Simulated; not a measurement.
# F6B2Sc2, PBEsol: a self-consistent calculation at fixed positions

Program: an electronic-structure code (development build), plane waves with its own PAW datasets. The cell is a known structure type with other elements put in, at an estimated volume. It was generated, and needn't be a real material.

## Input

Lengths are in Å, energies in eV and positions fractional. Keys for the starting density, mixing and convergence are left out.

```yaml
crystal:
  lattice:
    - [4.982408, 0.0, 0.0]
    - [-2.491204, 4.314893, 0.0]
    - [-2.491204, 1.438298, 5.338491]
  atoms:
    - { symbol: F, position: [0.96038, 0.75, 0.75] }
    - { symbol: F, position: [0.25, 0.46038, 0.75] }
    - { symbol: F, position: [0.53962, 0.03962, 0.75] }
    - { symbol: F, position: [0.03962, 0.25, 0.25] }
    - { symbol: F, position: [0.75, 0.53962, 0.25] }
    - { symbol: F, position: [0.46038, 0.96038, 0.25] }
    - { symbol: B, position: [0.25, 0.75, 0.75] }
    - { symbol: B, position: [0.75, 0.25, 0.25] }
    - { symbol: Sc, position: [0.0, 0.0, 0.0] }
    - { symbol: Sc, position: [0.5, 0.5, 0.5] }
kpoints:
  mp_grid: { grid: [4, 4, 4], shift: [0.0, 0.0, 0.0] }
magnetization:
  spin_polarized: false
scf:
  occupations: { method: fermi_dirac, width: 0.0818 }
  lower_state_search: "off"
hamiltonian:
  pseudopotentials: { kind: paw }
  xc: pbesol
basis:
  ecutwfc: 420
```

## Result

- Free energy: -9326.9005 eV per cell, -932.6901 eV per atom (its zero depends on the PAW datasets)
- Energy extrapolated to zero smearing: -9326.7364 eV per cell
- Valence electrons: 70
- k-points at the start of the run: 13
- Spin: not polarised

Electrons near each atom are the smooth valence density's integral over a sphere (radii in Å: F 0.96, B 1.15, Sc 1.40). The spheres may overlap, only waves up to 11 Å⁻¹ are summed, and the values aren't ionic charges.

| Atom | Electrons |
|---|---|
| F 1 | 6.82 |
| F 2 | 6.82 |
| F 3 | 6.82 |
| F 4 | 6.82 |
| F 5 | 6.82 |
| F 6 | 6.82 |
| B 7 | 4.59 |
| B 8 | 4.59 |
| Sc 9 | 9.71 |
| Sc 10 | 9.71 |

Long-wave Fourier components of the smooth valence density, as its integral over the cell times exp(-iG·r), in electrons:

| h k l | d, Å | Re | Im |
|---|---|---|---|
| 1 0 -1 | 3.799 | 5.64 | 0.00 |
| 1 -1 0 | 3.799 | 5.64 | 0.00 |
| 0 1 1 | 3.799 | 5.64 | 0.00 |
| 0 1 -1 | 2.935 | 20.0 | 0.00 |
| 1 0 1 | 2.935 | 20.0 | 0.00 |
| 1 -1 -2 | 2.935 | 20.0 | 0.00 |
| 0 0 2 | 2.669 | -19.9 | 0.00 |
| 1 -2 -1 | 2.491 | -0.51 | 0.00 |
| 2 -1 -1 | 2.491 | -0.51 | 0.00 |
| 1 1 0 | 2.491 | -0.51 | 0.00 |
| 1 1 1 | 2.257 | -21.6 | 0.00 |
| 1 1 -1 | 2.257 | 21.6 | 0.00 |
| 1 -2 0 | 2.257 | -21.6 | 0.00 |
| 1 -2 -2 | 2.257 | 21.6 | 0.00 |

This state isn't known to be the ground state.
